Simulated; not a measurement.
# Be2Pt3S4, a composed functional: a self-consistent calculation at fixed positions

Program: an electronic-structure code (development build), plane waves with its own PAW datasets. The cell is a known structure type with other elements put in, at an estimated volume. It was generated, and needn't be a real material.

## Input

Lengths are in Å, energies in eV and positions fractional. Keys for the starting density, mixing and convergence are left out.

```yaml
crystal:
  lattice:
    - [-2.814799, 4.775026, 0.0]
    - [2.814799, 0.0, 5.858658]
    - [2.814799, 4.775026, 0.0]
  atoms:
    - { symbol: Be, position: [0.343, 0.686, 0.657] }
    - { symbol: Be, position: [0.657, 0.314, 0.343] }
    - { symbol: Pt, position: [0.0, 0.0, 0.0] }
    - { symbol: S, position: [0.29, 0.24, 0.05] }
    - { symbol: S, position: [0.95, 0.24, 0.71] }
    - { symbol: S, position: [0.71, 0.76, 0.95] }
    - { symbol: S, position: [0.05, 0.76, 0.29] }
    - { symbol: Pt, position: [0.0, 0.0, 0.5] }
    - { symbol: Pt, position: [0.5, 0.0, 0.0] }
kpoints:
  mp_grid: { grid: [2, 2, 2], shift: [0, 0, 0] }
magnetization:
  spin_polarized: false
scf:
  occupations: { method: fermi_dirac, width: 0.0102 }
hamiltonian:
  pseudopotentials: { kind: paw }
  xc: { exchange: pbe, correlation: pbe, exx: { coeff: 0.368 } }
basis:
  ecutwfc: 420
```

## Result

The hybrid ran on the mesh above. Its free energy and density were then corrected to a 4×3×4 mesh, by adding the change that a PBE run showed between the two meshes.

- Free energy: -41355.7013 eV per cell, -4595.0779 eV per atom (its zero depends on the PAW datasets)
- Valence electrons: 82
- k-points at the start of the run: 5
- Spin: not polarised

Electrons near each atom are the smooth valence density's integral over a sphere (radii in Å: Be 1.31, Pt 1.40, S 1.32). The spheres may overlap, only waves up to 11 Å⁻¹ are summed, and the values aren't ionic charges.

| Atom | Electrons |
|---|---|
| Be 1 | 0.94 |
| Be 2 | 0.94 |
| Pt 3 | 18.07 |
| S 4 | 6.24 |
| S 5 | 6.24 |
| S 6 | 6.24 |
| S 7 | 6.24 |
| Pt 8 | 18.14 |
| Pt 9 | 18.14 |

Long-wave Fourier components of the smooth valence density, as its integral over the cell times exp(-iG·r), in electrons:

| h k l | d, Å | Re | Im |
|---|---|---|---|
| 0 1 0 | 5.859 | 46.8 | 0.00 |
| 1 0 1 | 4.775 | -21.9 | 0.00 |
| 0 0 1 | 4.481 | 18.9 | 0.00 |
| 0 1 1 | 4.481 | 18.9 | 0.00 |
| 1 0 0 | 4.481 | 18.9 | 0.00 |
| 1 -1 0 | 4.481 | 18.9 | 0.00 |
| 1 -1 1 | 3.701 | -13.6 | 0.00 |
| 1 1 1 | 3.701 | -13.6 | 0.00 |
| 0 1 -1 | 3.042 | 8.30 | 0.00 |
| 0 2 1 | 3.042 | 8.31 | 0.00 |
| 1 1 0 | 3.042 | 8.30 | 0.00 |
| 1 -2 0 | 3.042 | 8.31 | 0.00 |
| 0 2 0 | 2.929 | 21.7 | 0.00 |
| 1 -1 -1 | 2.815 | -0.48 | 0.00 |

This state isn't known to be the ground state.
